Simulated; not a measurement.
# LaSnAl2Ru2, r2SCAN: a self-consistent calculation at fixed positions

Program: an electronic-structure code (development build), plane waves with its own PAW datasets. The cell is a known structure type with other elements put in, at an estimated volume. It was generated, and needn't be a real material.

## Input

Lengths are in Å, energies in eV and positions fractional. Keys for the starting density, mixing and convergence are left out.

```yaml
crystal:
  lattice:
    - [4.550242, 0.0, 0.0]
    - [0.0, 4.550242, 0.0]
    - [0.0, 0.0, 6.118106]
  atoms:
    - { symbol: La, position: [0.0, 0.0, 0.5] }
    - { symbol: Sn, position: [0.0, 0.0, 0.0] }
    - { symbol: Al, position: [0.5, 0.5, 0.2537] }
    - { symbol: Al, position: [0.5, 0.5, 0.7463] }
    - { symbol: Ru, position: [0.0, 0.5, 0.0] }
    - { symbol: Ru, position: [0.5, 0.0, 0.0] }
kpoints:
  mp_grid: { grid: [4, 4, 3], shift: [0.0, 0.0, 0.5] }
magnetization:
  spin_polarized: false
scf:
  occupations: { method: fermi_dirac }
  lower_state_search: "off"
hamiltonian:
  pseudopotentials: { kind: paw }
  xc: r2scan
basis:
  ecutwfc: 500
```

## Result

- Free energy: -25164.2863 eV per cell, -4194.0477 eV per atom (its zero depends on the PAW datasets)
- Energy extrapolated to zero smearing: -25164.2356 eV per cell
- Valence electrons: 63
- k-points at the start of the run: 12
- Spin: not polarised

Electrons near each atom are the smooth valence density's integral over a sphere (radii in Å: La 1.40, Sn 1.40, Al 1.40, Ru 1.40). The spheres may overlap, only waves up to 11 Å⁻¹ are summed, and the values aren't ionic charges.

| Atom | Electrons |
|---|---|
| La 1 | 8.13 |
| Sn 2 | 13.43 |
| Al 3 | 1.95 |
| Al 4 | 1.95 |
| Ru 5 | 15.53 |
| Ru 6 | 15.53 |

Long-wave Fourier components of the smooth valence density, as its integral over the cell times exp(-iG·r), in electrons:

| h k l | d, Å | Re | Im |
|---|---|---|---|
| 0 0 1 | 6.118 | 31.9 | 0.00 |
| 0 1 0 | 4.550 | 14.5 | 0.00 |
| 1 0 0 | 4.550 | 14.5 | 0.00 |
| 0 1 1 | 3.651 | 4.27 | 0.00 |
| 0 1 -1 | 3.651 | 4.27 | 0.00 |
| 1 0 1 | 3.651 | 4.27 | 0.00 |
| 1 0 -1 | 3.651 | 4.27 | 0.00 |
| 1 1 0 | 3.217 | -6.49 | 0.00 |
| 1 -1 0 | 3.217 | -6.49 | 0.00 |
| 0 0 2 | 3.059 | 30.8 | 0.00 |
| 1 1 1 | 2.848 | -14.3 | 0.00 |
| 1 1 -1 | 2.848 | -14.3 | 0.00 |
| 1 -1 1 | 2.848 | -14.3 | 0.00 |
| 1 -1 -1 | 2.848 | -14.3 | 0.00 |

This state isn't known to be the ground state.
